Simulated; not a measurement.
# ZnAgF3, a composed functional: a self-consistent calculation at fixed positions

Program: an electronic-structure code (development build), plane waves with its own PAW datasets. The cell is disordered. It was generated, and needn't be a real material.

## Input

Lengths are in Å, energies in eV and positions fractional. Keys for the starting density, mixing and convergence are left out.

```yaml
crystal:
  lattice:
    - [4.20185, 0.043068, -0.304555]
    - [-0.076861, 4.415327, -0.207229]
    - [0.074812, -0.548945, 3.587502]
  atoms:
    - { symbol: Zn, position: [0.830638, 0.937011, 0.407503] }
    - { symbol: Ag, position: [0.331425, 0.896864, 0.896868] }
    - { symbol: F, position: [0.14627, 0.49795, 0.220909] }
    - { symbol: F, position: [0.073562, 0.394958, 0.668964] }
    - { symbol: F, position: [0.8139, 0.258043, 0.985879] }
kpoints:
  mp_grid: { grid: [4, 4, 5], shift: [0.5, 0.0, 0.0] }
magnetization:
  spin_polarized: false
scf:
  occupations: { method: gaussian, width: 0.2066 }
  lower_state_search: "off"
hamiltonian:
  pseudopotentials: { kind: paw }
  xc: { exchange: r2scan, correlation: pbesol }
basis:
  ecutwfc: 500
```

## Result

- Free energy: -13369.2043 eV per cell, -2673.8409 eV per atom (its zero depends on the PAW datasets)
- Energy extrapolated to zero smearing: -13369.1927 eV per cell
- Valence electrons: 52
- k-points at the start of the run: 40
- Spin: not polarised

Electrons near each atom are the smooth valence density's integral over a sphere (radii in Å: Zn 1.40, Ag 1.40, F 0.96). The spheres may overlap, only waves up to 11 Å⁻¹ are summed, and the values aren't ionic charges.

| Atom | Electrons |
|---|---|
| Zn 1 | 10.87 |
| Ag 2 | 17.85 |
| F 3 | 6.65 |
| F 4 | 6.65 |
| F 5 | 6.67 |

Long-wave Fourier components of the smooth valence density, as its integral over the cell times exp(-iG·r), in electrons:

| h k l | d, Å | Re | Im |
|---|---|---|---|
| 0 1 0 | 4.333 | 9.71 | 2.86 |
| 1 0 0 | 4.207 | 8.84 | -6.73 |
| 0 0 1 | 3.553 | 7.68 | 3.33 |
| 0 1 -1 | 3.061 | 2.00 | -3.89 |
| 1 -1 0 | 3.040 | -15.9 | 11.3 |
| 1 1 0 | 2.997 | -1.07 | -3.28 |
| 1 0 -1 | 2.790 | -15.3 | -4.48 |
| 1 0 1 | 2.645 | 0.01 | -13.0 |
| 1 1 -1 | 2.519 | -8.83 | -15.5 |
| 0 1 1 | 2.514 | 2.55 | 2.30 |
| 1 -1 1 | 2.433 | -11.6 | -15.5 |
| 1 -1 -1 | 2.204 | -19.7 | 1.28 |
| 0 2 0 | 2.167 | 8.49 | 18.6 |
| 1 1 1 | 2.115 | 19.0 | -14.0 |

This state isn't known to be the ground state.
